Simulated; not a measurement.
# La3V2O8, r2SCAN: a self-consistent calculation at fixed positions

Program: an electronic-structure code (development build), plane waves with its own PAW datasets. The cell is a known structure type with other elements put in, then strained and with its atoms displaced. It was generated, and needn't be a real material.

## Input

Lengths are in Å, energies in eV and positions fractional. Keys for the starting density, mixing and convergence are left out.

```yaml
crystal:
  lattice:
    - [-0.061155, 5.555824, -0.179667]
    - [5.021257, -2.832347, 0.014404]
    - [-1.615571, 3.004733, -6.76621]
  atoms:
    - { symbol: La, position: [0.001773, 0.988333, 0.998879] }
    - { symbol: La, position: [0.817576, 0.214045, 0.598845] }
    - { symbol: La, position: [0.197459, 0.78238, 0.403187] }
    - { symbol: V, position: [0.594377, 0.397461, 0.227045] }
    - { symbol: V, position: [0.422757, 0.590848, 0.770594] }
    - { symbol: O, position: [0.730943, 0.777947, 0.303868] }
    - { symbol: O, position: [0.264438, 0.237673, 0.717326] }
    - { symbol: O, position: [0.651544, 0.290766, 0.961587] }
    - { symbol: O, position: [0.313581, 0.719633, 0.057921] }
    - { symbol: O, position: [0.784828, 0.717869, 0.682919] }
    - { symbol: O, position: [0.742412, 0.270499, 0.30358] }
    - { symbol: O, position: [0.214251, 0.266668, 0.294378] }
    - { symbol: O, position: [0.216187, 0.736876, 0.70422] }
kpoints:
  mp_grid: { grid: [4, 4, 3], shift: [0.0, 0.0, 0.5] }
magnetization:
  spin_polarized: false
scf:
  occupations: { method: fermi_dirac }
  lower_state_search: "off"
hamiltonian:
  pseudopotentials: { kind: paw }
  xc: r2scan
basis:
  ecutwfc: 500
```

## Result

- Free energy: -29194.8091 eV per cell, -2245.7545 eV per atom (its zero depends on the PAW datasets)
- Energy extrapolated to zero smearing: -29194.6130 eV per cell
- Valence electrons: 107
- k-points at the start of the run: 26
- Spin: not polarised

Electrons near each atom are the smooth valence density's integral over a sphere (radii in Å: La 1.40, V 1.40, O 0.95). The spheres may overlap, only waves up to 11 Å⁻¹ are summed, and the values aren't ionic charges.

| Atom | Electrons |
|---|---|
| La 1 | 8.10 |
| La 2 | 8.17 |
| La 3 | 8.23 |
| V 4 | 14.19 |
| V 5 | 13.91 |
| O 6 | 5.71 |
| O 7 | 5.77 |
| O 8 | 5.69 |
| O 9 | 5.65 |
| O 10 | 5.85 |
| O 11 | 5.80 |
| O 12 | 5.78 |
| O 13 | 5.71 |

Long-wave Fourier components of the smooth valence density, as its integral over the cell times exp(-iG·r), in electrons:

| h k l | d, Å | Re | Im |
|---|---|---|---|
| 0 0 1 | 6.689 | -1.83 | -0.51 |
| 0 1 0 | 4.873 | -11.2 | 0.00 |
| 1 -1 1 | 4.804 | -8.42 | 0.49 |
| 1 0 0 | 4.598 | -9.13 | 0.04 |
| 1 0 1 | 4.451 | 5.55 | -0.50 |
| 0 1 -1 | 4.418 | 11.1 | -0.01 |
| 1 -1 0 | 4.328 | 5.78 | -3.18 |
| 0 1 1 | 3.588 | -11.1 | -1.91 |
| 1 -1 2 | 3.581 | -17.1 | 0.94 |
| 1 0 -1 | 3.355 | -16.3 | -2.57 |
| 0 0 2 | 3.345 | -24.6 | -0.77 |
| 1 0 2 | 3.189 | 15.4 | -0.41 |
| 0 1 -2 | 3.085 | 15.8 | 0.81 |
| 1 -1 -1 | 3.041 | 12.5 | -3.37 |

This state isn't known to be the ground state.
